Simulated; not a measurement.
# ErRh3B2, r2SCAN: a self-consistent calculation at fixed positions

Program: an electronic-structure code (development build), plane waves with its own PAW datasets. The cell is strained, with displaced atoms. It was generated, and needn't be a real material.

## Input

Lengths are in Å, energies in eV and positions fractional. Keys for the starting density, mixing and convergence are left out.

```yaml
crystal:
  lattice:
    - [2.770176, 4.724013, -0.007681]
    - [2.721148, -4.695614, 0.005093]
    - [0.020886, 0.004377, -3.150379]
  atoms:
    - { symbol: Er, position: [0.01513, 0.025371, 0.947156], spin: 3.0 }
    - { symbol: Rh, position: [0.464084, 0.485108, 0.595517], spin: 1.0 }
    - { symbol: Rh, position: [0.508542, 0.997044, 0.49859], spin: 1.0 }
    - { symbol: Rh, position: [0.054334, 0.464603, 0.437637], spin: 1.0 }
    - { symbol: B, position: [0.276043, 0.661308, 0.992239], spin: 0.0 }
    - { symbol: B, position: [0.655762, 0.352768, 0.886296], spin: 0.0 }
kpoints:
  mp_grid: { grid: [4, 4, 6], shift: [0.5, 0.0, 0.5] }
magnetization:
  spin_polarized: true
scf:
  occupations: { method: gaussian, width: 0.0389 }
hamiltonian:
  pseudopotentials: { kind: paw }
  xc: r2scan
basis:
  ecutwfc: 500
```

## Result

- Free energy: -31659.3376 eV per cell, -5276.5563 eV per atom (its zero depends on the PAW datasets)
- Energy extrapolated to zero smearing: -31659.3368 eV per cell
- Valence electrons: 79
- k-points at the start of the run: 48
- Spin: collinear
- Total spin moment of the cell: about 3.0 μB

Electrons near each atom are the smooth valence density's integral over a sphere (radii in Å: Er 1.40, Rh 1.40, B 1.15). The spheres may overlap, only waves up to 11 Å⁻¹ are summed, and the values aren't ionic charges. The spin moments are the program's own, from other spheres that don't overlap.

| Atom | Electrons | Spin moment, μB |
|---|---|---|
| Er 1 | 19.96 | 2.91 |
| Rh 2 | 17.06 | 0.01 |
| Rh 3 | 16.54 | 0.02 |
| Rh 4 | 17.11 | 0.00 |
| B 5 | 3.48 | 0.00 |
| B 6 | 3.20 | 0.00 |

Long-wave Fourier components of the smooth valence density, as its integral over the cell times exp(-iG·r), in electrons:

| h k l | d, Å | Re | Im |
|---|---|---|---|
| 1 0 0 | 4.765 | 1.92 | -9.18 |
| 0 1 0 | 4.723 | 1.76 | -6.91 |
| 1 -1 0 | 4.710 | 3.75 | 10.9 |
| 0 0 1 | 3.150 | -14.1 | 7.91 |
| 1 1 0 | 2.745 | 4.83 | 1.65 |
| 2 -1 0 | 2.738 | 9.82 | 3.83 |
| 1 -2 0 | 2.713 | 2.47 | -2.62 |
| 1 0 1 | 2.637 | 20.4 | -2.29 |
| 0 1 1 | 2.627 | 18.9 | 2.70 |
| 1 -1 1 | 2.622 | 22.0 | 6.91 |
| 1 0 -1 | 2.619 | 20.6 | 7.39 |
| 1 -1 -1 | 2.615 | 18.7 | -18.0 |
| 0 1 -1 | 2.615 | 17.0 | -1.04 |
| 2 0 0 | 2.383 | 33.3 | -5.46 |

This state isn't known to be the ground state. An open f shell has many self-consistent states, and a run often ends in a higher one.
